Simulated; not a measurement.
# Cl8Nb2, r2SCAN: a self-consistent calculation at fixed positions

Program: an electronic-structure code (development build), plane waves with its own PAW datasets. The cell is a known structure type with other elements put in, at an estimated volume. It was generated, and needn't be a real material.

## Input

Lengths are in Å, energies in eV and positions fractional. Keys for the starting density, mixing and convergence are left out.

```yaml
crystal:
  lattice:
    - [0.0, 6.677402, 0.0]
    - [5.863301, -3.338701, 0.0]
    - [-0.541121, 3.338701, -6.009287]
  atoms:
    - { symbol: Cl, position: [0.1871, 0.2105, 0.8363] }
    - { symbol: Cl, position: [0.8129, 0.7895, 0.1637] }
    - { symbol: Cl, position: [0.2871, 0.7597, 0.1855] }
    - { symbol: Cl, position: [0.7129, 0.2403, 0.8145] }
    - { symbol: Cl, position: [0.2792, 0.7443, 0.6983] }
    - { symbol: Cl, position: [0.2332, 0.2557, 0.3017] }
    - { symbol: Cl, position: [0.7208, 0.2557, 0.3017] }
    - { symbol: Cl, position: [0.7668, 0.7443, 0.6983] }
    - { symbol: Nb, position: [0.27974, 0.0, 0.0] }
    - { symbol: Nb, position: [0.72026, 0.0, 0.0] }
kpoints:
  mp_grid: { grid: [4, 3, 3], shift: [0.0, 0.0, 0.0] }
magnetization:
  spin_polarized: false
scf:
  occupations: { method: gaussian, width: 0.0145 }
  lower_state_search: "off"
hamiltonian:
  pseudopotentials: { kind: paw }
  xc: r2scan
basis:
  ecutwfc: 500
```

## Result

- Free energy: -17810.6528 eV per cell, -1781.0653 eV per atom (its zero depends on the PAW datasets)
- Energy extrapolated to zero smearing: -17810.6528 eV per cell
- Valence electrons: 82
- k-points at the start of the run: 19
- Spin: not polarised

Electrons near each atom are the smooth valence density's integral over a sphere (radii in Å: Cl 1.28, Nb 1.40). The spheres may overlap, only waves up to 11 Å⁻¹ are summed, and the values aren't ionic charges.

| Atom | Electrons |
|---|---|
| Cl 1 | 6.30 |
| Cl 2 | 6.30 |
| Cl 3 | 6.33 |
| Cl 4 | 6.33 |
| Cl 5 | 6.29 |
| Cl 6 | 6.29 |
| Cl 7 | 6.29 |
| Cl 8 | 6.29 |
| Nb 9 | 11.52 |
| Nb 10 | 11.52 |

Long-wave Fourier components of the smooth valence density, as its integral over the cell times exp(-iG·r), in electrons:

| h k l | d, Å | Re | Im |
|---|---|---|---|
| 0 0 1 | 6.009 | 24.4 | 0.00 |
| 0 1 0 | 5.840 | 23.7 | 0.00 |
| 1 0 0 | 5.315 | -2.92 | 0.00 |
| 1 -1 1 | 5.315 | -2.92 | 0.00 |
| 1 0 1 | 5.133 | -3.42 | 0.00 |
| 1 -1 0 | 5.133 | -3.42 | 0.00 |
| 0 1 -1 | 4.389 | 21.6 | 0.00 |
| 0 1 1 | 4.012 | 17.1 | 0.00 |
| 1 0 -1 | 3.367 | -0.92 | 0.00 |
| 1 -1 2 | 3.367 | -0.92 | 0.00 |
| 2 -1 1 | 3.339 | -13.5 | 0.00 |
| 1 1 0 | 3.306 | -1.68 | 0.00 |
| 1 -2 1 | 3.306 | -1.68 | 0.00 |
| 1 -1 -1 | 3.229 | -1.51 | 0.00 |

This state isn't known to be the ground state.
